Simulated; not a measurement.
# Ru4S8, PBE: a self-consistent calculation at fixed positions

Program: an electronic-structure code (development build), plane waves with its own PAW datasets. The cell matches entry 9014753 of the Crystallography Open Database, at 0.608 times its volume per atom.

## Input

Lengths are in Å, energies in eV and positions fractional. Keys for the starting density, mixing and convergence are left out.

```yaml
crystal:
  lattice:
    - [5.620848, 0.0, 0.0]
    - [0.0, 5.620848, 0.0]
    - [0.0, 0.0, 5.620848]
  atoms:
    - { symbol: Ru, position: [0.0, 0.0, 0.0] }
    - { symbol: Ru, position: [0.5, 0.0, 0.5] }
    - { symbol: Ru, position: [0.5, 0.5, 0.0] }
    - { symbol: Ru, position: [0.0, 0.5, 0.5] }
    - { symbol: S, position: [0.625, 0.625, 0.625] }
    - { symbol: S, position: [0.875, 0.375, 0.125] }
    - { symbol: S, position: [0.125, 0.875, 0.375] }
    - { symbol: S, position: [0.375, 0.125, 0.875] }
    - { symbol: S, position: [0.375, 0.375, 0.375] }
    - { symbol: S, position: [0.125, 0.625, 0.875] }
    - { symbol: S, position: [0.875, 0.125, 0.625] }
    - { symbol: S, position: [0.625, 0.875, 0.125] }
kpoints:
  mp_grid: { grid: [3, 3, 3], shift: [0.5, 0.5, 0.5] }
magnetization:
  spin_polarized: false
scf:
  occupations: { method: fermi_dirac }
  lower_state_search: "off"
hamiltonian:
  pseudopotentials: { kind: paw }
  xc: pbe
basis:
  ecutwfc: 420
```

## Result

- Free energy: -30737.4069 eV per cell, -2561.4506 eV per atom (its zero depends on the PAW datasets)
- Energy extrapolated to zero smearing: -30737.3906 eV per cell
- Valence electrons: 112
- k-points at the start of the run: 4
- Spin: not polarised

Electrons near each atom are the smooth valence density's integral over a sphere (radii in Å: Ru 1.40, S 1.32). The spheres may overlap, only waves up to 11 Å⁻¹ are summed, and the values aren't ionic charges.

| Atom | Electrons |
|---|---|
| Ru 1 | 15.64 |
| Ru 2 | 15.64 |
| Ru 3 | 15.64 |
| Ru 4 | 15.64 |
| S 5 | 5.57 |
| S 6 | 5.57 |
| S 7 | 5.57 |
| S 8 | 5.57 |
| S 9 | 5.57 |
| S 10 | 5.57 |
| S 11 | 5.57 |
| S 12 | 5.57 |

Long-wave Fourier components of the smooth valence density, as its integral over the cell times exp(-iG·r), in electrons:

| h k l | d, Å | Re | Im |
|---|---|---|---|
| 1 1 1 | 3.245 | 33.1 | 0.00 |
| 1 1 -1 | 3.245 | 33.1 | 0.00 |
| 1 -1 1 | 3.245 | 33.1 | 0.00 |
| 1 -1 -1 | 3.245 | 33.1 | 0.00 |
| 0 0 2 | 2.810 | 36.3 | 0.00 |
| 0 2 0 | 2.810 | 36.3 | 0.00 |
| 2 0 0 | 2.810 | 36.3 | 0.00 |
| 0 2 1 | 2.514 | 9.93 | 0.00 |
| 0 2 -1 | 2.514 | -9.93 | 0.00 |
| 1 0 2 | 2.514 | 9.93 | 0.00 |
| 1 0 -2 | 2.514 | -9.93 | 0.00 |
| 2 1 0 | 2.514 | 9.93 | 0.00 |
| 2 -1 0 | 2.514 | -9.93 | 0.00 |
| 1 1 2 | 2.295 | -5.56 | 0.00 |

This state isn't known to be the ground state.
